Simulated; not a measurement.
# KAg2Se2, a composed functional: a self-consistent calculation at fixed positions

Program: an electronic-structure code (development build), plane waves with its own PAW datasets. The cell is a known structure type with other elements put in, at an estimated volume. It was generated, and needn't be a real material.

## Input

Lengths are in Å, energies in eV and positions fractional. Keys for the starting density, mixing and convergence are left out.

```yaml
crystal:
  lattice:
    - [-2.939951, 2.95451, 0.0]
    - [2.939951, 0.0, 7.094048]
    - [2.939951, 2.95451, 0.0]
  atoms:
    - { symbol: K, position: [0.5, 0.0, 0.5] }
    - { symbol: Ag, position: [0.25, 0.5, 0.25] }
    - { symbol: Ag, position: [0.75, 0.5, 0.75] }
    - { symbol: Se, position: [0.1428, 0.2856, 0.8572] }
    - { symbol: Se, position: [0.8572, 0.7144, 0.1428] }
kpoints:
  mp_grid: { grid: [3, 2, 3], shift: [0, 0, 0] }
magnetization:
  spin_polarized: false
scf:
  occupations: { method: fermi_dirac }
hamiltonian:
  pseudopotentials: { kind: paw }
  xc:
    exchange: pbe
    correlation: pbe
    exx: { coeff: 0.342, omega: 0.299 }
basis:
  ecutwfc: 420
```

## Result

The hybrid ran on the mesh above. Its free energy and density were then corrected to a 5×3×5 mesh, by adding the change that a PBE run showed between the two meshes.

- Free energy: -27673.1609 eV per cell, -5534.6322 eV per atom (its zero depends on the PAW datasets)
- Valence electrons: 79
- k-points at the start of the run: 8
- Spin: not polarised

Electrons near each atom are the smooth valence density's integral over a sphere (radii in Å: K 1.40, Ag 1.40, Se 1.40). The spheres may overlap, only waves up to 11 Å⁻¹ are summed, and the values aren't ionic charges.

| Atom | Electrons |
|---|---|
| K 1 | 7.80 |
| Ag 2 | 18.28 |
| Ag 3 | 18.28 |
| Se 4 | 15.12 |
| Se 5 | 15.12 |

Long-wave Fourier components of the smooth valence density, as its integral over the cell times exp(-iG·r), in electrons:

| h k l | d, Å | Re | Im |
|---|---|---|---|
| 0 1 0 | 7.094 | -33.8 | 0.00 |
| 0 0 1 | 3.999 | 9.71 | 0.00 |
| 0 1 1 | 3.999 | 9.71 | 0.00 |
| 1 0 0 | 3.999 | 9.71 | 0.00 |
| 1 -1 0 | 3.999 | 9.71 | 0.00 |
| 0 2 0 | 3.547 | 12.2 | 0.00 |
| 0 1 -1 | 3.127 | -25.3 | 0.00 |
| 0 2 1 | 3.127 | -25.3 | 0.00 |
| 1 1 0 | 3.127 | -25.3 | 0.00 |
| 1 -2 0 | 3.127 | -25.3 | 0.00 |
| 1 0 1 | 2.954 | 1.51 | 0.00 |
| 1 -1 -1 | 2.940 | 1.51 | 0.00 |
| 1 1 1 | 2.727 | 23.6 | 0.00 |
| 1 -1 1 | 2.727 | 23.6 | 0.00 |

This state isn't known to be the ground state.
